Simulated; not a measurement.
# IrCs2F6, a composed functional: a self-consistent calculation at fixed positions

Program: an electronic-structure code (development build), plane waves with its own PAW datasets. The cell is strained, with displaced atoms. It was generated, and needn't be a real material.

## Input

Lengths are in Å, energies in eV and positions fractional. Keys for the starting density, mixing and convergence are left out.

```yaml
crystal:
  lattice:
    - [6.092735, 0.006655, -0.122539]
    - [-3.040604, 5.392282, 0.084895]
    - [-0.09832, 0.021888, 4.906616]
  atoms:
    - { symbol: Ir, position: [0.007093, 0.997869, 0.497897] }
    - { symbol: Cs, position: [0.672334, 0.330765, 0.220059] }
    - { symbol: Cs, position: [0.31516, 0.650655, 0.794291] }
    - { symbol: F, position: [0.155475, 0.293221, 0.295401] }
    - { symbol: F, position: [0.720817, 0.849351, 0.291733] }
    - { symbol: F, position: [0.150225, 0.841735, 0.276761] }
    - { symbol: F, position: [0.296778, 0.152764, 0.740995] }
    - { symbol: F, position: [0.850643, 0.71324, 0.712888] }
    - { symbol: F, position: [0.827222, 0.1442, 0.727138] }
kpoints:
  mp_grid: { grid: [4, 4, 4], shift: [0.0, 0.0, 0.0] }
magnetization:
  spin_polarized: false
scf:
  occupations: { method: gaussian, width: 0.046 }
  lower_state_search: "off"
hamiltonian:
  pseudopotentials: { kind: paw }
  xc: { exchange: { slater: 0.28, rpw86: 0.72 }, correlation: pbe }
basis:
  ecutwfc: 420
```

## Result

- Free energy: -28023.7037 eV per cell, -3113.7449 eV per atom (its zero depends on the PAW datasets)
- Energy extrapolated to zero smearing: -28023.6914 eV per cell
- Valence electrons: 77
- k-points at the start of the run: 36
- Spin: not polarised

Electrons near each atom are the smooth valence density's integral over a sphere (radii in Å: Ir 1.40, Cs 1.40, F 0.96). The spheres may overlap, only waves up to 11 Å⁻¹ are summed, and the values aren't ionic charges.

| Atom | Electrons |
|---|---|
| Ir 1 | 16.95 |
| Cs 2 | 6.68 |
| Cs 3 | 6.67 |
| F 4 | 6.75 |
| F 5 | 6.79 |
| F 6 | 6.69 |
| F 7 | 6.72 |
| F 8 | 6.75 |
| F 9 | 6.65 |

Long-wave Fourier components of the smooth valence density, as its integral over the cell times exp(-iG·r), in electrons:

| h k l | d, Å | Re | Im |
|---|---|---|---|
| 0 1 0 | 5.395 | 19.3 | 0.10 |
| 1 0 0 | 5.309 | 19.8 | -0.30 |
| 1 -1 0 | 5.298 | 19.3 | -1.22 |
| 0 0 1 | 4.904 | -18.0 | 0.09 |
| 1 -1 -1 | 3.671 | -14.6 | 0.58 |
| 1 0 -1 | 3.658 | -13.7 | 0.25 |
| 0 1 1 | 3.645 | -12.6 | -0.54 |
| 0 1 -1 | 3.613 | -14.9 | -0.98 |
| 1 0 1 | 3.548 | -15.2 | -1.67 |
| 1 -1 1 | 3.530 | -14.4 | -0.47 |
| 1 1 0 | 3.100 | 6.62 | 2.62 |
| 1 -2 0 | 3.094 | 6.44 | -1.68 |
| 2 -1 0 | 3.045 | 6.23 | -1.14 |
| 0 2 0 | 2.698 | -8.92 | 0.12 |

This state isn't known to be the ground state.
